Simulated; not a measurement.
# InAu2Pr, PBE: a self-consistent calculation at fixed positions

Program: an electronic-structure code (development build), plane waves with its own PAW datasets. The cell is strained, with displaced atoms. It was generated, and needn't be a real material.

## Input

Lengths are in Å, energies in eV and positions fractional. Keys for the starting density, mixing and convergence are left out.

```yaml
crystal:
  lattice:
    - [0.015891, 3.559869, 3.548775]
    - [3.559316, -0.019131, 3.583797]
    - [3.534486, 3.570061, 0.005699]
  atoms:
    - { symbol: In, position: [0.030398, 0.9911, 0.947043] }
    - { symbol: Au, position: [0.278182, 0.281101, 0.246025] }
    - { symbol: Au, position: [0.809119, 0.743038, 0.810614] }
    - { symbol: Pr, position: [0.521237, 0.440725, 0.587054] }
kpoints:
  mp_grid: { grid: [5, 4, 5], shift: [0.5, 0.5, 0.5] }
magnetization:
  spin_polarized: false
scf:
  occupations: { method: fermi_dirac }
  lower_state_search: "off"
hamiltonian:
  pseudopotentials: { kind: paw }
  xc: pbe
basis:
  ecutwfc: 420
```

## Result

- Free energy: -38832.1804 eV per cell, -9708.0451 eV per atom (its zero depends on the PAW datasets)
- Energy extrapolated to zero smearing: -38831.9552 eV per cell
- Valence electrons: 64
- k-points at the start of the run: 50
- Spin: not polarised

Electrons near each atom are the smooth valence density's integral over a sphere (radii in Å: In 1.40, Au 1.40, Pr 1.40). The spheres may overlap, only waves up to 11 Å⁻¹ are summed, and the values aren't ionic charges.

| Atom | Electrons |
|---|---|
| In 1 | 11.57 |
| Au 2 | 17.91 |
| Au 3 | 17.96 |
| Pr 4 | 10.53 |

Long-wave Fourier components of the smooth valence density, as its integral over the cell times exp(-iG·r), in electrons:

| h k l | d, Å | Re | Im |
|---|---|---|---|
| 0 1 0 | 4.140 | -1.45 | -2.16 |
| 1 1 1 | 4.111 | -2.85 | 6.91 |
| 0 0 1 | 4.101 | 7.92 | 6.22 |
| 1 0 0 | 4.086 | 4.10 | -1.51 |
| 1 0 1 | 3.574 | -9.11 | 8.02 |
| 1 1 0 | 3.563 | -9.83 | 9.72 |
| 0 1 1 | 3.539 | -11.0 | 8.72 |
| 0 1 -1 | 2.534 | 27.2 | 3.47 |
| 1 2 1 | 2.525 | 26.4 | -9.29 |
| 1 -1 0 | 2.518 | 28.5 | -7.31 |
| 2 1 1 | 2.513 | 23.0 | -15.2 |
| 1 1 2 | 2.512 | 21.9 | -11.6 |
| 1 0 -1 | 2.497 | 28.3 | -3.37 |
| 1 -1 1 | 2.161 | 9.83 | 0.69 |

This state isn't known to be the ground state.
